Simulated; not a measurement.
# Tm2In6, PBE +U: a self-consistent calculation at fixed positions

Program: an electronic-structure code (development build), plane waves with its own PAW datasets. The cell matches entry 1538914 of the Crystallography Open Database, at 1.048 times its volume per atom.

## Input

Lengths are in Å, energies in eV and positions fractional. Keys for the starting density, mixing and convergence are left out.

```yaml
crystal:
  lattice:
    - [4.52450043, 0.0, 0.0]
    - [0.0, 4.52450043, 0.0]
    - [0.0, 0.0, 9.04900086]
  atoms:
    - { symbol: Tm, position: [0.0, 0.0, 0.0], spin: 2.0 }
    - { symbol: Tm, position: [0.0, 0.0, 0.5], spin: -2.0 }
    - { symbol: In, position: [0.0, 0.5, 0.25] }
    - { symbol: In, position: [0.0, 0.5, 0.75] }
    - { symbol: In, position: [0.5, 0.0, 0.25] }
    - { symbol: In, position: [0.5, 0.0, 0.75] }
    - { symbol: In, position: [0.5, 0.5, 0.0] }
    - { symbol: In, position: [0.5, 0.5, 0.5] }
kpoints:
  mp_grid: { grid: [4, 4, 2], shift: [0.0, 0.0, 0.0] }
magnetization:
  spin_polarized: true
scf:
  occupations: { method: fermi_dirac, width: 0.0571 }
hamiltonian:
  pseudopotentials: { kind: paw }
  xc: pbe
  hubbard:
    projectors: all-electron-ortho-atomic
    sites: [{ species: Tm, l: f, u: 5.74, j: 0.57 }]
basis:
  ecutwfc: 420
```

## Result

- Free energy: -59411.7266 eV per cell, -7426.4658 eV per atom (its zero depends on the PAW datasets)
- Energy extrapolated to zero smearing: -59411.7025 eV per cell
- Valence electrons: 124
- k-points at the start of the run: 20 (the crystal's symmetry wasn't imposed)
- Spin: collinear
- Total spin moment of the cell: about -0.2 μB

Electrons near each atom are the smooth valence density's integral over a sphere (radii in Å: Tm 1.40, In 1.40). The spheres may overlap, only waves up to 11 Å⁻¹ are summed, and the values aren't ionic charges. The spin moments are the program's own, from other spheres that don't overlap.

| Atom | Electrons | Spin moment, μB |
|---|---|---|
| Tm 1 | 21.03 | 1.12 |
| Tm 2 | 20.96 | -1.35 |
| In 3 | 11.54 | 0.00 |
| In 4 | 11.54 | 0.00 |
| In 5 | 11.54 | 0.00 |
| In 6 | 11.54 | 0.00 |
| In 7 | 11.53 | 0.00 |
| In 8 | 11.54 | 0.00 |

Long-wave Fourier components of the smooth valence density, as its integral over the cell times exp(-iG·r), in electrons:

| h k l | d, Å | Re | Im |
|---|---|---|---|
| 0 0 2 | 4.524 | 18.1 | 0.00 |
| 0 1 0 | 4.524 | 18.1 | 0.00 |
| 1 0 0 | 4.524 | 18.1 | 0.00 |
| 0 1 1 | 4.047 | 0.06 | 0.00 |
| 0 1 -1 | 4.047 | 0.06 | 0.00 |
| 1 0 1 | 4.047 | 0.06 | 0.00 |
| 1 0 -1 | 4.047 | 0.06 | 0.00 |
| 0 1 2 | 3.199 | 16.7 | 0.00 |
| 0 1 -2 | 3.199 | 16.7 | 0.00 |
| 1 0 2 | 3.199 | 16.7 | 0.00 |
| 1 0 -2 | 3.199 | 16.7 | 0.00 |
| 1 1 0 | 3.199 | 16.7 | 0.00 |
| 1 -1 0 | 3.199 | 16.7 | 0.00 |
| 0 0 3 | 3.016 | 0.07 | 0.00 |

This state isn't known to be the ground state. An open f shell has many self-consistent states, and a run often ends in a higher one.
